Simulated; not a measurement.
# Ho2Au2Ge2, PBE +U: a self-consistent calculation at fixed positions

Program: an electronic-structure code (development build), plane waves with its own PAW datasets. The cell matches entry 1510163 of the Crystallography Open Database, at 0.991 times its volume per atom.

## Input

Lengths are in Å, energies in eV and positions fractional. Keys for the starting density, mixing and convergence are left out.

```yaml
crystal:
  lattice:
    - [4.3881916, 0.0, 0.0]
    - [-2.1940958, 3.80028759, 0.0]
    - [0.0, 0.0, 7.21155068]
  atoms:
    - { symbol: Ho, position: [0.0, 0.0, 0.9628], spin: 4.0 }
    - { symbol: Ho, position: [0.0, 0.0, 0.4628], spin: 4.0 }
    - { symbol: Au, position: [0.3333, 0.6667, 0.25] }
    - { symbol: Au, position: [0.6666, 0.3333, 0.75] }
    - { symbol: Ge, position: [0.3333, 0.6667, 0.6705] }
    - { symbol: Ge, position: [0.6666, 0.3333, 0.1705] }
kpoints:
  mp_grid: { grid: [5, 5, 3], shift: [0.0, 0.0, 0.5] }
magnetization:
  spin_polarized: true
scf:
  occupations: { method: cold, width: 0.1271 }
hamiltonian:
  pseudopotentials: { kind: paw }
  xc: pbe
  hubbard:
    projectors: all-electron-ortho-atomic
    sites: [{ species: Ho, l: f, u_eff: 4.62 }]
basis:
  ecutwfc: 420
```

## Result

- Free energy: -57530.7515 eV per cell, -9588.4586 eV per atom (its zero depends on the PAW datasets)
- Energy extrapolated to zero smearing: -57530.7479 eV per cell
- Valence electrons: 108
- k-points at the start of the run: 38 (the crystal's symmetry wasn't imposed)
- Spin: collinear
- Total spin moment of the cell: about 7.9 μB

Electrons near each atom are the smooth valence density's integral over a sphere (radii in Å: Ho 1.40, Au 1.40, Ge 1.40). The spheres may overlap, only waves up to 11 Å⁻¹ are summed, and the values aren't ionic charges. The spin moments are the program's own, from other spheres that don't overlap.

| Atom | Electrons | Spin moment, μB |
|---|---|---|
| Ho 1 | 18.83 | 3.95 |
| Ho 2 | 18.83 | 3.95 |
| Au 3 | 18.09 | -0.01 |
| Au 4 | 18.09 | -0.01 |
| Ge 5 | 13.17 | -0.02 |
| Ge 6 | 13.17 | -0.02 |

Long-wave Fourier components of the smooth valence density, as its integral over the cell times exp(-iG·r), in electrons:

| h k l | d, Å | Re | Im |
|---|---|---|---|
| 0 1 0 | 3.800 | 6.02 | 0.00 |
| 1 0 0 | 3.800 | 6.01 | -0.01 |
| 1 -1 0 | 3.800 | 6.01 | -0.01 |
| 0 0 2 | 3.606 | -11.6 | -4.41 |
| 0 1 1 | 3.362 | 6.58 | -8.60 |
| 0 1 -1 | 3.362 | -6.58 | -8.60 |
| 1 0 1 | 3.362 | -6.58 | 8.60 |
| 1 0 -1 | 3.362 | 6.58 | 8.60 |
| 1 -1 1 | 3.362 | 6.58 | -8.59 |
| 1 -1 -1 | 3.362 | -6.58 | -8.60 |
| 0 1 2 | 2.616 | 36.5 | 18.4 |
| 0 1 -2 | 2.616 | 36.5 | -18.4 |
| 1 0 2 | 2.616 | 36.5 | 18.4 |
| 1 0 -2 | 2.616 | 36.5 | -18.4 |

This state isn't known to be the ground state. An open f shell has many self-consistent states, and a run often ends in a higher one.
